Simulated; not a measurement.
# La3Ni2N3B2, a composed functional: a self-consistent calculation at fixed positions

Program: an electronic-structure code (development build), plane waves with its own PAW datasets. The cell is a slab in vacuum. It was generated, and needn't be a real material.

## Input

Lengths are in Å, energies in eV and positions fractional. Keys for the starting density, mixing and convergence are left out.

```yaml
crystal:
  lattice:
    - [3.555473, 0.0, 0.0]
    - [1.347858, -10.422799, 0.0]
    - [0.0, 0.0, 20.23797624]
  atoms:
    - { symbol: La, position: [0.362231, 0.308802, 0.55706195] }
    - { symbol: La, position: [0.628045, 0.744376, 0.42000247] }
    - { symbol: Ni, position: [0.251468, 0.512706, 0.44502822] }
    - { symbol: Ni, position: [0.751038, 0.544084, 0.53331297] }
    - { symbol: "N", position: [0.118646, 0.785617, 0.51074307] }
    - { symbol: "N", position: [0.87888, 0.265774, 0.46450545] }
    - { symbol: La, position: [0.997559, 0.029134, 0.48859902] }
    - { symbol: "N", position: [0.502941, 0.062883, 0.57999753] }
    - { symbol: B, position: [0.190136, 0.653481, 0.52415686] }
    - { symbol: B, position: [0.797295, 0.40858, 0.45301226] }
kpoints:
  mp_grid: { grid: [5, 2, 1], shift: [0.0, 0.0, 0.0] }
magnetization:
  spin_polarized: false
scf:
  occupations: { method: methfessel_paxton, width: 0.0277 }
  lower_state_search: "off"
hamiltonian:
  pseudopotentials: { kind: paw }
  xc: { exchange: { rpw86: 0.85, rpbe: 0.15 }, correlation: pbe }
efield:
  axis: 3
  dipole_correction: true
basis:
  ecutwfc: 420
```

## Result

- Free energy: -32108.8313 eV per cell, -3210.8831 eV per atom (its zero depends on the PAW datasets)
- Energy extrapolated to zero smearing: -32108.8306 eV per cell
- Valence electrons: 90
- k-points at the start of the run: 6
- Spin: not polarised

Electrons near each atom are the smooth valence density's integral over a sphere (radii in Å: La 1.40, Ni 1.38, N 1.02, B 1.15). The spheres may overlap, only waves up to 11 Å⁻¹ are summed, and the values aren't ionic charges.

| Atom | Electrons |
|---|---|
| La 1 | 8.25 |
| La 2 | 8.27 |
| Ni 3 | 17.80 |
| Ni 4 | 17.76 |
| N 5 | 4.96 |
| N 6 | 4.86 |
| La 7 | 8.24 |
| N 8 | 4.47 |
| B 9 | 3.42 |
| B 10 | 3.15 |

Long-wave Fourier components of the smooth valence density, as its integral over the cell times exp(-iG·r), in electrons:

| h k l | d, Å | Re | Im |
|---|---|---|---|
| 0 0 1 | 20.238 | -84.3 | -3.22 |
| 0 1 0 | 10.423 | -27.2 | 3.85 |
| 0 0 2 | 10.119 | 68.8 | 5.25 |
| 0 1 1 | 9.266 | 31.6 | 0.25 |
| 0 1 -1 | 9.266 | 20.4 | -7.11 |
| 0 1 2 | 7.260 | -31.2 | -3.78 |
| 0 1 -2 | 7.260 | -13.4 | 8.66 |
| 0 0 3 | 6.746 | -48.0 | -5.56 |
| 0 1 3 | 5.663 | 25.4 | 5.32 |
| 0 1 -3 | 5.663 | 8.01 | -8.33 |
| 0 2 0 | 5.211 | 19.0 | -9.88 |
| 0 0 4 | 5.059 | 26.7 | 4.32 |
| 0 2 1 | 5.047 | -17.1 | 9.87 |
| 0 2 -1 | 5.047 | -20.0 | 8.95 |

This state isn't known to be the ground state.
